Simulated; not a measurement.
# Sb2Te2Se, PBE: a self-consistent calculation at fixed positions

Program: an electronic-structure code (development build), plane waves with its own PAW datasets. The cell is disordered. It was generated, and needn't be a real material.

## Input

Lengths are in Å, energies in eV and positions fractional. Keys for the starting density, mixing and convergence are left out.

```yaml
crystal:
  lattice:
    - [5.617425, 1.29011, 0.184296]
    - [0.089448, 5.050765, -0.553807]
    - [0.732658, -0.172018, 6.113491]
  atoms:
    - { symbol: Sb, position: [0.929064, 0.66773, 0.865184] }
    - { symbol: Sb, position: [0.782741, 0.257934, 0.192496] }
    - { symbol: Te, position: [0.482253, 0.590762, 0.663906] }
    - { symbol: Te, position: [0.091241, 0.706293, 0.344206] }
    - { symbol: Se, position: [0.335691, 0.176798, 0.969444] }
kpoints:
  mp_grid: { grid: [3, 4, 3], shift: [0.0, 0.0, 0.0] }
magnetization:
  spin_polarized: false
scf:
  occupations: { method: fermi_dirac }
  lower_state_search: "off"
hamiltonian:
  pseudopotentials: { kind: paw }
  xc: pbe
basis:
  ecutwfc: 420
```

## Result

- Free energy: -32396.5088 eV per cell, -6479.3018 eV per atom (its zero depends on the PAW datasets)
- Energy extrapolated to zero smearing: -32396.4369 eV per cell
- Valence electrons: 78
- k-points at the start of the run: 19
- Spin: not polarised

Electrons near each atom are the smooth valence density's integral over a sphere (radii in Å: Sb 1.40, Te 1.40, Se 1.40). The spheres may overlap, only waves up to 11 Å⁻¹ are summed, and the values aren't ionic charges.

| Atom | Electrons |
|---|---|
| Sb 1 | 12.88 |
| Sb 2 | 12.83 |
| Te 3 | 13.94 |
| Te 4 | 13.94 |
| Se 5 | 14.72 |

Long-wave Fourier components of the smooth valence density, as the integral over the cell of the density times exp(-iG·r), in electrons:

| h k l | d, Å | Re | Im |
|---|---|---|---|
| 0 0 1 | 6.005 | 12.3 | 0.71 |
| 1 0 0 | 5.513 | 4.48 | -3.29 |
| 0 1 0 | 4.863 | -14.5 | 5.36 |
| 1 0 1 | 4.482 | 6.06 | -14.3 |
| 1 1 0 | 4.233 | 2.82 | 10.6 |
| 0 1 -1 | 4.148 | 19.8 | -10.1 |
| 1 0 -1 | 3.740 | -2.95 | 13.4 |
| 0 1 1 | 3.494 | -2.12 | -24.3 |
| 1 1 -1 | 3.482 | -25.7 | 12.2 |
| 1 1 1 | 3.438 | -14.4 | -11.0 |
| 1 -1 0 | 3.252 | -3.50 | -17.8 |
| 1 -1 1 | 3.169 | 1.85 | 7.37 |
| 0 0 2 | 3.002 | -5.51 | 7.39 |
| 1 0 2 | 2.861 | 2.97 | 6.62 |

This state isn't known to be the ground state.
